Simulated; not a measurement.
# Rh4O6, r2SCAN: a self-consistent calculation at fixed positions

Program: an electronic-structure code (development build), plane waves with its own PAW datasets. The cell is disordered. It was generated, and needn't be a real material.

## Input

Lengths are in Å, energies in eV and positions fractional. Keys for the starting density, mixing and convergence are left out.

```yaml
crystal:
  lattice:
    - [5.119508, -0.019006, -0.856437]
    - [-0.15519, 4.491818, -0.541421]
    - [0.043543, -0.044146, 4.727086]
  atoms:
    - { symbol: Rh, position: [0.667589, 0.650399, 0.721787] }
    - { symbol: Rh, position: [0.638224, 0.347066, 0.177923] }
    - { symbol: Rh, position: [0.326858, 0.86201, 0.302265] }
    - { symbol: Rh, position: [0.961479, 0.150776, 0.704266] }
    - { symbol: O, position: [0.374131, 0.273708, 0.67501] }
    - { symbol: O, position: [0.755643, 0.899495, 0.28849] }
    - { symbol: O, position: [0.21585, 0.322554, 0.223666] }
    - { symbol: O, position: [0.352575, 0.96784, 0.857758] }
    - { symbol: O, position: [0.085975, 0.613178, 0.909671] }
    - { symbol: O, position: [0.97745, 0.661022, 0.441271] }
kpoints:
  mp_grid: { grid: [4, 4, 4], shift: [0.5, 0.0, 0.5] }
magnetization:
  spin_polarized: false
scf:
  occupations: { method: gaussian, width: 0.0769 }
  lower_state_search: "off"
hamiltonian:
  pseudopotentials: { kind: paw }
  xc: r2scan
basis:
  ecutwfc: 500
```

## Result

- Free energy: -29048.9808 eV per cell, -2904.8981 eV per atom (its zero depends on the PAW datasets)
- Energy extrapolated to zero smearing: -29048.9606 eV per cell
- Valence electrons: 104
- k-points at the start of the run: 32
- Spin: not polarised

Electrons near each atom are the smooth valence density's integral over a sphere (radii in Å: Rh 1.40, O 0.95). The spheres may overlap, only waves up to 11 Å⁻¹ are summed, and the values aren't ionic charges.

| Atom | Electrons |
|---|---|
| Rh 1 | 16.07 |
| Rh 2 | 15.95 |
| Rh 3 | 15.98 |
| Rh 4 | 15.95 |
| O 5 | 5.45 |
| O 6 | 5.50 |
| O 7 | 5.41 |
| O 8 | 5.47 |
| O 9 | 5.44 |
| O 10 | 5.46 |

Long-wave Fourier components of the smooth valence density, as its integral over the cell times exp(-iG·r), in electrons:

| h k l | d, Å | Re | Im |
|---|---|---|---|
| 1 0 0 | 5.123 | -4.73 | 4.05 |
| 0 0 1 | 4.628 | -4.62 | 0.78 |
| 0 1 0 | 4.486 | 0.38 | 1.26 |
| 1 0 -1 | 3.744 | 2.61 | -12.7 |
| 0 1 -1 | 3.460 | -6.07 | -4.73 |
| 1 -1 0 | 3.442 | 1.91 | -8.53 |
| 1 1 0 | 3.312 | 3.60 | -15.0 |
| 1 0 1 | 3.190 | -11.2 | 10.2 |
| 0 1 1 | 3.025 | -3.21 | -6.21 |
| 1 1 -1 | 2.994 | -7.87 | 9.74 |
| 1 -1 -1 | 2.768 | 3.45 | -21.9 |
| 1 -1 1 | 2.756 | -15.5 | 13.8 |
| 2 0 0 | 2.562 | -6.30 | -1.44 |
| 1 1 1 | 2.468 | 11.9 | -3.05 |

This state isn't known to be the ground state.
